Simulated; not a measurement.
# Ru2HgSi2, a composed functional: a self-consistent calculation at fixed positions

Program: an electronic-structure code (development build), plane waves with its own PAW datasets. The cell is a known structure type with other elements put in, then strained and with its atoms displaced. It was generated, and needn't be a real material.

## Input

Lengths are in Å, energies in eV and positions fractional. Keys for the starting density, mixing and convergence are left out.

```yaml
crystal:
  lattice:
    - [-0.028119, 4.254181, -0.017839]
    - [4.156454, -0.028119, 0.004836]
    - [2.058593, 2.133591, -4.886454]
  atoms:
    - { symbol: Ru, position: [0.724677, 0.228386, 0.495068] }
    - { symbol: Ru, position: [0.213692, 0.747983, 0.522117] }
    - { symbol: Hg, position: [0.001954, 0.997706, 0.994162] }
    - { symbol: Si, position: [0.379076, 0.391359, 0.22955] }
    - { symbol: Si, position: [0.607551, 0.620817, 0.758109] }
kpoints:
  mp_grid: { grid: [3, 3, 3], shift: [0, 0, 0] }
magnetization:
  spin_polarized: false
scf:
  occupations: { method: fermi_dirac, width: 0.0277 }
hamiltonian:
  pseudopotentials: { kind: paw }
  xc: { exchange: pbe, correlation: pbe, exx: { coeff: 0.379 } }
basis:
  ecutwfc: 420
```

## Result

The hybrid ran on the mesh above. Its free energy and density were then corrected to a 5×5×4 mesh, by adding the change that a PBE run showed between the two meshes.

- Free energy: -26849.4379 eV per cell, -5369.8876 eV per atom (its zero depends on the PAW datasets)
- Valence electrons: 60
- k-points at the start of the run: 14
- Spin: not polarised

Electrons near each atom are the smooth valence density's integral over a sphere (radii in Å: Ru 1.40, Hg 1.40, Si 1.40). The spheres may overlap, only waves up to 11 Å⁻¹ are summed, and the values aren't ionic charges.

| Atom | Electrons |
|---|---|
| Ru 1 | 15.27 |
| Ru 2 | 15.26 |
| Hg 3 | 18.43 |
| Si 4 | 3.60 |
| Si 5 | 3.82 |

Long-wave Fourier components of the smooth valence density, as its integral over the cell times exp(-iG·r), in electrons:

| h k l | d, Å | Re | Im |
|---|---|---|---|
| 0 0 1 | 4.880 | -9.26 | 2.04 |
| 1 0 1 | 3.912 | 13.4 | 0.30 |
| 1 0 0 | 3.888 | 12.9 | -0.14 |
| 0 1 0 | 3.827 | 13.5 | 0.43 |
| 0 1 1 | 3.821 | 8.68 | 0.67 |
| 1 -1 0 | 2.993 | -4.52 | -2.47 |
| 1 1 1 | 2.953 | -4.17 | -3.51 |
| 1 0 2 | 2.595 | 9.44 | 0.54 |
| 1 0 -1 | 2.574 | 9.63 | -1.02 |
| 0 1 -1 | 2.564 | 11.8 | -0.25 |
| 1 -1 1 | 2.560 | 27.2 | 1.20 |
| 0 1 2 | 2.559 | 15.2 | 0.83 |
| 1 -1 -1 | 2.543 | 26.5 | 2.08 |
| 1 1 2 | 2.531 | 26.3 | 3.37 |

This state isn't known to be the ground state.
